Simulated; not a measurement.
# ThCl6Cs2, r2SCAN: a self-consistent calculation at fixed positions

Program: an electronic-structure code (development build), plane waves with its own PAW datasets. The cell matches entry 2310668 of the Crystallography Open Database, at 1.020 times its volume per atom.

## Input

Lengths are in Å, energies in eV and positions fractional. Keys for the starting density, mixing and convergence are left out.

```yaml
crystal:
  lattice:
    - [7.664575, 0.0, 0.0]
    - [-3.832288, 6.63772, 0.0]
    - [0.0, 0.0, 6.078107]
  atoms:
    - { symbol: Th, position: [0.0, 0.0, 0.0] }
    - { symbol: Cl, position: [0.178, 0.822, 0.256] }
    - { symbol: Cl, position: [0.178, 0.356, 0.256] }
    - { symbol: Cl, position: [0.644, 0.822, 0.256] }
    - { symbol: Cl, position: [0.822, 0.178, 0.744] }
    - { symbol: Cl, position: [0.356, 0.178, 0.744] }
    - { symbol: Cl, position: [0.822, 0.644, 0.744] }
    - { symbol: Cs, position: [0.3333, 0.6667, 0.75] }
    - { symbol: Cs, position: [0.6667, 0.3333, 0.25] }
kpoints:
  mp_grid: { grid: [3, 3, 3], shift: [0.0, 0.0, 0.0] }
magnetization:
  spin_polarized: false
scf:
  occupations: { method: fermi_dirac }
  lower_state_search: "off"
hamiltonian:
  pseudopotentials: { kind: paw }
  xc: r2scan
basis:
  ecutwfc: 500
```

## Result

- Free energy: -31139.3815 eV per cell, -3459.9313 eV per atom (its zero depends on the PAW datasets)
- Energy extrapolated to zero smearing: -31139.3815 eV per cell
- Valence electrons: 72
- k-points at the start of the run: 10
- Spin: not polarised

Electrons near each atom are the smooth valence density's integral over a sphere (radii in Å: Th 1.40, Cl 1.28, Cs 1.40). The spheres may overlap, only waves up to 11 Å⁻¹ are summed, and the values aren't ionic charges.

| Atom | Electrons |
|---|---|
| Th 1 | 8.31 |
| Cl 2 | 6.21 |
| Cl 3 | 6.21 |
| Cl 4 | 6.21 |
| Cl 5 | 6.21 |
| Cl 6 | 6.21 |
| Cl 7 | 6.21 |
| Cs 8 | 6.67 |
| Cs 9 | 6.67 |

Long-wave Fourier components of the smooth valence density, as its integral over the cell times exp(-iG·r), in electrons:

| h k l | d, Å | Re | Im |
|---|---|---|---|
| 1 0 0 | 6.638 | 5.22 | 0.00 |
| 0 1 0 | 6.638 | 5.22 | 0.00 |
| 1 -1 0 | 6.638 | 5.21 | 0.00 |
| 0 0 1 | 6.078 | 7.13 | 0.00 |
| 0 1 1 | 4.483 | 7.97 | 0.00 |
| 0 1 -1 | 4.483 | 4.98 | 0.00 |
| 1 0 1 | 4.483 | 4.98 | 0.00 |
| 1 0 -1 | 4.483 | 7.97 | 0.00 |
| 1 -1 1 | 4.483 | 7.97 | 0.00 |
| 1 -1 -1 | 4.483 | 4.97 | 0.00 |
| 1 1 0 | 3.832 | 5.40 | 0.00 |
| 1 -2 0 | 3.832 | 5.40 | 0.00 |
| 2 -1 0 | 3.832 | 5.40 | 0.00 |
| 2 0 0 | 3.319 | -11.0 | 0.00 |

This state isn't known to be the ground state.
